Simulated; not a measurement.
# Pb4As2O6Cl4, PBE: a self-consistent calculation at fixed positions

Program: an electronic-structure code (development build), plane waves with its own PAW datasets. The cell is disordered. It was generated, and needn't be a real material.

## Input

Lengths are in Å, energies in eV and positions fractional. Keys for the starting density, mixing and convergence are left out.

```yaml
crystal:
  lattice:
    - [6.965935, 0.586333, -0.013962]
    - [-1.139907, 7.908181, -0.483773]
    - [0.665959, -1.508394, 6.8142]
  atoms:
    - { symbol: Pb, position: [0.095105, 0.05986, 0.356294] }
    - { symbol: Pb, position: [0.224638, 0.073971, 0.868752] }
    - { symbol: Pb, position: [0.488967, 0.324497, 0.258139] }
    - { symbol: Pb, position: [0.382812, 0.731627, 0.016805] }
    - { symbol: As, position: [0.490483, 0.857858, 0.482113] }
    - { symbol: As, position: [0.670721, 0.408177, 0.852679] }
    - { symbol: O, position: [0.82652, 0.710944, 0.466432] }
    - { symbol: O, position: [0.016978, 0.555564, 0.928889] }
    - { symbol: O, position: [0.574424, 0.59333, 0.616392] }
    - { symbol: O, position: [0.6718, 0.163499, 0.507345] }
    - { symbol: O, position: [0.687169, 0.975174, 0.199484] }
    - { symbol: O, position: [0.863821, 0.115245, 0.727466] }
    - { symbol: Cl, position: [0.957381, 0.355869, 0.158572] }
    - { symbol: Cl, position: [0.810447, 0.804366, 0.853841] }
    - { symbol: Cl, position: [0.278124, 0.387112, 0.682695] }
    - { symbol: Cl, position: [0.142028, 0.685212, 0.611101] }
kpoints:
  mp_grid: { grid: [3, 3, 3], shift: [0.5, 0.0, 0.0] }
magnetization:
  spin_polarized: false
scf:
  occupations: { method: fermi_dirac }
  lower_state_search: "off"
hamiltonian:
  pseudopotentials: { kind: paw }
  xc: pbe
basis:
  ecutwfc: 420
```

## Result

- Free energy: -65037.1481 eV per cell, -4064.8218 eV per atom (its zero depends on the PAW datasets)
- Energy extrapolated to zero smearing: -65036.8724 eV per cell
- Valence electrons: 150
- k-points at the start of the run: 14
- Spin: not polarised

Electrons near each atom are the smooth valence density's integral over a sphere (radii in Å: Pb 1.40, As 1.40, O 0.95, Cl 1.28). The spheres may overlap, only waves up to 11 Å⁻¹ are summed, and the values aren't ionic charges.

| Atom | Electrons |
|---|---|
| Pb 1 | 11.70 |
| Pb 2 | 11.77 |
| Pb 3 | 11.71 |
| Pb 4 | 11.76 |
| As 5 | 13.35 |
| As 6 | 13.28 |
| O 7 | 5.17 |
| O 8 | 5.23 |
| O 9 | 5.25 |
| O 10 | 5.23 |
| O 11 | 5.24 |
| O 12 | 5.23 |
| Cl 13 | 6.03 |
| Cl 14 | 5.92 |
| Cl 15 | 6.07 |
| Cl 16 | 6.04 |

Long-wave Fourier components of the smooth valence density, as its integral over the cell times exp(-iG·r), in electrons:

| h k l | d, Å | Re | Im |
|---|---|---|---|
| 0 1 0 | 7.667 | 4.91 | 0.03 |
| 1 0 0 | 6.966 | -15.9 | 1.91 |
| 0 0 1 | 6.708 | -2.94 | 10.3 |
| 0 1 -1 | 5.947 | -7.44 | 6.67 |
| 1 -1 0 | 5.260 | 3.91 | -2.90 |
| 1 1 0 | 5.057 | 10.0 | -15.4 |
| 1 0 1 | 4.985 | 4.25 | 0.21 |
| 1 -1 1 | 4.723 | 1.66 | -6.40 |
| 1 0 -1 | 4.692 | 8.91 | -9.34 |
| 0 1 1 | 4.464 | -18.7 | -16.9 |
| 1 1 -1 | 4.346 | 0.73 | -11.2 |
| 0 2 0 | 3.833 | -2.69 | 3.59 |
| 0 2 -1 | 3.825 | -4.97 | -0.86 |
| 1 1 1 | 3.788 | 9.83 | -0.99 |

This state isn't known to be the ground state.
